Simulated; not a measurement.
# Zr2O8Si2, r2SCAN: a self-consistent calculation at fixed positions

Program: an electronic-structure code (development build), plane waves with its own PAW datasets. The cell is a known structure type with other elements put in, at an estimated volume. It was generated, and needn't be a real material.

## Input

Lengths are in Å, energies in eV and positions fractional. Keys for the starting density, mixing and convergence are left out.

```yaml
crystal:
  lattice:
    - [0.0, 4.851785, 0.0]
    - [4.851785, 0.0, 0.0]
    - [2.425893, 2.425893, -5.259591]
  atoms:
    - { symbol: Zr, position: [0.5, 0.5, 0.0] }
    - { symbol: Zr, position: [0.25, 0.75, 0.5] }
    - { symbol: O, position: [0.2548, 0.3486, 0.8356] }
    - { symbol: O, position: [0.0986, 0.1596, 0.3356] }
    - { symbol: O, position: [0.9096, 0.8158, 0.8356] }
    - { symbol: O, position: [0.5658, 0.5048, 0.3356] }
    - { symbol: O, position: [0.4952, 0.9014, 0.6644] }
    - { symbol: O, position: [0.6514, 0.0904, 0.1644] }
    - { symbol: O, position: [0.8404, 0.4342, 0.6644] }
    - { symbol: O, position: [0.1842, 0.7452, 0.1644] }
    - { symbol: Si, position: [0.0, 0.0, 0.0] }
    - { symbol: Si, position: [0.75, 0.25, 0.5] }
kpoints:
  mp_grid: { grid: [4, 4, 4], shift: [0.0, 0.0, 0.5] }
magnetization:
  spin_polarized: false
scf:
  occupations: { method: gaussian, width: 0.0221 }
  lower_state_search: "off"
hamiltonian:
  pseudopotentials: { kind: paw }
  xc: r2scan
basis:
  ecutwfc: 500
```

## Result

- Free energy: -14234.8152 eV per cell, -1186.2346 eV per atom (its zero depends on the PAW datasets)
- Energy extrapolated to zero smearing: -14234.8152 eV per cell
- Valence electrons: 80
- k-points at the start of the run: 12
- Spin: not polarised

Electrons near each atom are the smooth valence density's integral over a sphere (radii in Å: Zr 1.40, O 0.95, Si 1.40). The spheres may overlap, only waves up to 11 Å⁻¹ are summed, and the values aren't ionic charges.

| Atom | Electrons |
|---|---|
| Zr 1 | 10.13 |
| Zr 2 | 10.13 |
| O 3 | 5.85 |
| O 4 | 5.85 |
| O 5 | 5.85 |
| O 6 | 5.85 |
| O 7 | 5.85 |
| O 8 | 5.85 |
| O 9 | 5.85 |
| O 10 | 5.85 |
| Si 11 | 5.13 |
| Si 12 | 5.13 |

Long-wave Fourier components of the smooth valence density, as its integral over the cell times exp(-iG·r), in electrons:

| h k l | d, Å | Re | Im |
|---|---|---|---|
| 0 1 1 | 4.406 | -5.80 | -5.80 |
| 1 0 1 | 4.406 | -5.80 | 5.80 |
| 0 1 0 | 4.406 | -5.80 | 5.80 |
| 1 0 0 | 4.406 | -5.80 | -5.80 |
| 1 1 0 | 2.873 | 11.6 | 0.00 |
| 1 1 2 | 2.873 | 11.6 | 0.00 |
| 1 -1 1 | 2.873 | 11.6 | 0.00 |
| 1 -1 -1 | 2.873 | 11.6 | 0.00 |
| 0 1 2 | 2.842 | 0.32 | -0.32 |
| 0 1 -1 | 2.842 | 0.32 | 0.32 |
| 1 0 2 | 2.842 | 0.32 | 0.32 |
| 1 0 -1 | 2.842 | 0.32 | -0.32 |
| 0 0 2 | 2.630 | -4.57 | 0.00 |
| 0 2 1 | 2.426 | -14.2 | 0.00 |

This state isn't known to be the ground state.
